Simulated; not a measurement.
# Rh4Sb12, a composed functional: a self-consistent calculation at fixed positions

Program: an electronic-structure code (development build), plane waves with its own PAW datasets. The cell is a known structure type with other elements put in, at an estimated volume. It was generated, and needn't be a real material.

## Input

Lengths are in Å, energies in eV and positions fractional. Keys for the starting density, mixing and convergence are left out.

```yaml
crystal:
  lattice:
    - [-4.625488, 4.625488, 4.625488]
    - [4.625488, -4.625488, 4.625488]
    - [4.625488, 4.625488, -4.625488]
  atoms:
    - { symbol: Rh, position: [0.5, 0.5, 0.5] }
    - { symbol: Rh, position: [0.0, 0.0, 0.5] }
    - { symbol: Rh, position: [0.5, 0.0, 0.0] }
    - { symbol: Rh, position: [0.0, 0.5, 0.0] }
    - { symbol: Sb, position: [0.4945, 0.1538, 0.3407] }
    - { symbol: Sb, position: [0.8131, 0.1538, 0.6593] }
    - { symbol: Sb, position: [0.5055, 0.8462, 0.6593] }
    - { symbol: Sb, position: [0.1869, 0.8462, 0.3407] }
    - { symbol: Sb, position: [0.3407, 0.4945, 0.1538] }
    - { symbol: Sb, position: [0.6593, 0.8131, 0.1538] }
    - { symbol: Sb, position: [0.6593, 0.5055, 0.8462] }
    - { symbol: Sb, position: [0.3407, 0.1869, 0.8462] }
    - { symbol: Sb, position: [0.1538, 0.3407, 0.4945] }
    - { symbol: Sb, position: [0.1538, 0.6593, 0.8131] }
    - { symbol: Sb, position: [0.8462, 0.6593, 0.5055] }
    - { symbol: Sb, position: [0.8462, 0.3407, 0.1869] }
kpoints:
  mp_grid: { grid: [3, 3, 3], shift: [0.5, 0.5, 0.5] }
magnetization:
  spin_polarized: false
scf:
  occupations: { method: fermi_dirac, width: 0.0748 }
  lower_state_search: "off"
hamiltonian:
  pseudopotentials: { kind: paw }
  xc:
    exchange: { pbe: { weight: 1.0, kappa: 0.868, mu: 0.1853 } }
    correlation: { pbe: { weight: 1.0, beta: 0.0475 } }
basis:
  ecutwfc: 420
```

## Result

- Free energy: -103122.9096 eV per cell, -6445.1819 eV per atom (its zero depends on the PAW datasets)
- Energy extrapolated to zero smearing: -103122.9062 eV per cell
- Valence electrons: 248
- k-points at the start of the run: 4
- Spin: not polarised

Electrons near each atom are the smooth valence density's integral over a sphere (radii in Å: Rh 1.40, Sb 1.40). The spheres may overlap, only waves up to 11 Å⁻¹ are summed, and the values aren't ionic charges.

| Atom | Electrons |
|---|---|
| Rh 1 | 16.53 |
| Rh 2 | 16.53 |
| Rh 3 | 16.53 |
| Rh 4 | 16.53 |
| Sb 5 | 13.17 |
| Sb 6 | 13.17 |
| Sb 7 | 13.17 |
| Sb 8 | 13.17 |
| Sb 9 | 13.17 |
| Sb 10 | 13.17 |
| Sb 11 | 13.17 |
| Sb 12 | 13.17 |
| Sb 13 | 13.17 |
| Sb 14 | 13.17 |
| Sb 15 | 13.17 |
| Sb 16 | 13.17 |

Long-wave Fourier components of the smooth valence density, as its integral over the cell times exp(-iG·r), in electrons:

| h k l | d, Å | Re | Im |
|---|---|---|---|
| 0 0 1 | 6.541 | -14.6 | 0.00 |
| 0 1 0 | 6.541 | -14.6 | 0.00 |
| 0 1 -1 | 6.541 | -14.6 | 0.00 |
| 1 0 0 | 6.541 | -14.6 | 0.00 |
| 1 0 -1 | 6.541 | -14.6 | 0.00 |
| 1 -1 0 | 6.541 | -14.6 | 0.00 |
| 1 1 -1 | 4.625 | -45.0 | 0.00 |
| 1 -1 1 | 4.625 | -45.0 | 0.00 |
| 1 -1 -1 | 4.625 | -45.0 | 0.00 |
| 0 2 -1 | 3.777 | -14.8 | 0.00 |
| 1 1 0 | 3.777 | -14.8 | 0.00 |
| 1 1 -2 | 3.777 | -14.8 | 0.00 |
| 2 0 -1 | 3.777 | -14.8 | 0.00 |
| 0 1 1 | 3.777 | -14.8 | 0.00 |

This state isn't known to be the ground state.
